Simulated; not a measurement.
# O2Br3Li7, r2SCAN: a self-consistent calculation at fixed positions

Program: an electronic-structure code (development build), plane waves with its own PAW datasets. The cell is strained, with displaced atoms. It was generated, and needn't be a real material.

## Input

Lengths are in Å, energies in eV and positions fractional. Keys for the starting density, mixing and convergence are left out.

```yaml
crystal:
  lattice:
    - [-0.078494, 4.120964, 0.005022]
    - [3.968128, -0.078494, -0.050741]
    - [2.080692, 2.007786, -11.26552]
  atoms:
    - { symbol: O, position: [0.052752, 0.080621, 0.821209] }
    - { symbol: O, position: [0.907176, 0.903868, 0.179043] }
    - { symbol: Br, position: [0.319093, 0.29964, 0.361389] }
    - { symbol: Br, position: [0.716546, 0.689951, 0.633265] }
    - { symbol: Li, position: [0.591669, 0.082696, 0.808748] }
    - { symbol: Li, position: [0.104905, 0.591631, 0.809258] }
    - { symbol: Li, position: [0.386675, 0.961835, 0.176013] }
    - { symbol: Li, position: [0.837143, 0.375676, 0.180036] }
    - { symbol: Li, position: [0.035566, 0.995185, 0.004154] }
    - { symbol: Br, position: [0.452578, 0.513198, 0.996572] }
    - { symbol: Li, position: [0.174249, 0.252962, 0.612301] }
    - { symbol: Li, position: [0.820973, 0.821687, 0.353967] }
kpoints:
  mp_grid: { grid: [5, 5, 2], shift: [0.0, 0.5, 0.5] }
magnetization:
  spin_polarized: false
scf:
  occupations: { method: fermi_dirac }
  lower_state_search: "off"
hamiltonian:
  pseudopotentials: { kind: paw }
  xc: r2scan
basis:
  ecutwfc: 500
```

## Result

- Free energy: -10967.6773 eV per cell, -913.9731 eV per atom (its zero depends on the PAW datasets)
- Energy extrapolated to zero smearing: -10967.6773 eV per cell
- Valence electrons: 54
- k-points at the start of the run: 25
- Spin: not polarised

Electrons near each atom are the smooth valence density's integral over a sphere (radii in Å: O 0.95, Br 1.40, Li 1.40). The spheres may overlap, only waves up to 11 Å⁻¹ are summed, and the values aren't ionic charges.

| Atom | Electrons |
|---|---|
| O 1 | 5.65 |
| O 2 | 5.69 |
| Br 3 | 6.15 |
| Br 4 | 6.15 |
| Li 5 | 2.99 |
| Li 6 | 3.06 |
| Li 7 | 2.98 |
| Li 8 | 3.12 |
| Li 9 | 3.07 |
| Br 10 | 6.18 |
| Li 11 | 2.49 |
| Li 12 | 2.75 |

Long-wave Fourier components of the smooth valence density, as its integral over the cell times exp(-iG·r), in electrons:

| h k l | d, Å | Re | Im |
|---|---|---|---|
| 0 0 1 | 11.240 | 6.65 | -0.29 |
| 0 0 2 | 5.620 | -7.77 | -0.50 |
| 1 0 0 | 4.052 | 6.16 | 0.09 |
| 1 0 1 | 4.050 | 3.68 | 0.19 |
| 0 1 1 | 3.921 | 4.44 | -0.60 |
| 0 1 0 | 3.888 | 5.69 | -0.34 |
| 0 0 3 | 3.747 | -2.26 | 0.48 |
| 1 0 -1 | 3.612 | 0.69 | -2.33 |
| 1 0 2 | 3.607 | 0.73 | -3.43 |
| 0 1 2 | 3.541 | -0.63 | 0.77 |
| 0 1 -1 | 3.469 | 2.09 | 1.72 |
| 1 0 -2 | 3.039 | -11.8 | -2.55 |
| 1 0 3 | 3.034 | -11.4 | -1.53 |
| 0 1 3 | 3.011 | -12.1 | 0.09 |

This state isn't known to be the ground state.
